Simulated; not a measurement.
# V3Pd, PBEsol: a self-consistent calculation at fixed positions

Program: an electronic-structure code (development build), plane waves with its own PAW datasets. The cell is a known structure type with other elements put in, at an estimated volume. It was generated, and needn't be a real material.

## Input

Lengths are in Å, energies in eV and positions fractional. Keys for the starting density, mixing and convergence are left out.

```yaml
crystal:
  lattice:
    - [3.855609, 0.0, 0.0]
    - [0.0, 3.855609, 0.0]
    - [0.0, 0.0, 3.855609]
  atoms:
    - { symbol: V, position: [0.0, 0.5, 0.5] }
    - { symbol: V, position: [0.5, 0.0, 0.5] }
    - { symbol: V, position: [0.5, 0.5, 0.0] }
    - { symbol: Pd, position: [0.0, 0.0, 0.0] }
kpoints:
  mp_grid: { grid: [5, 5, 5], shift: [0.5, 0.5, 0.5] }
magnetization:
  spin_polarized: false
scf:
  occupations: { method: fermi_dirac }
  lower_state_search: "off"
hamiltonian:
  pseudopotentials: { kind: paw }
  xc: pbesol
basis:
  ecutwfc: 420
```

## Result

- Free energy: -15562.4597 eV per cell, -3890.6149 eV per atom (its zero depends on the PAW datasets)
- Energy extrapolated to zero smearing: -15562.3407 eV per cell
- Valence electrons: 57
- k-points at the start of the run: 10
- Spin: not polarised

Electrons near each atom are the smooth valence density's integral over a sphere (radii in Å: V 1.40, Pd 1.40). The spheres may overlap, only waves up to 11 Å⁻¹ are summed, and the values aren't ionic charges.

| Atom | Electrons |
|---|---|
| V 1 | 12.29 |
| V 2 | 12.29 |
| V 3 | 12.29 |
| Pd 4 | 17.56 |

Long-wave Fourier components of the smooth valence density, as the integral over the cell of the density times exp(-iG·r), in electrons:

| h k l | d, Å | Re | Im |
|---|---|---|---|
| 0 0 1 | 3.856 | 3.90 | 0.00 |
| 0 1 0 | 3.856 | 3.90 | 0.00 |
| 1 0 0 | 3.856 | 3.90 | 0.00 |
| 0 1 1 | 2.726 | 3.00 | 0.00 |
| 0 1 -1 | 2.726 | 3.00 | 0.00 |
| 1 0 1 | 2.726 | 3.00 | 0.00 |
| 1 0 -1 | 2.726 | 3.00 | 0.00 |
| 1 1 0 | 2.726 | 3.00 | 0.00 |
| 1 -1 0 | 2.726 | 3.00 | 0.00 |
| 1 1 1 | 2.226 | 27.6 | 0.00 |
| 1 1 -1 | 2.226 | 27.6 | 0.00 |
| 1 -1 1 | 2.226 | 27.6 | 0.00 |
| 1 -1 -1 | 2.226 | 27.6 | 0.00 |
| 0 0 2 | 1.928 | 23.1 | 0.00 |

This state isn't known to be the ground state.
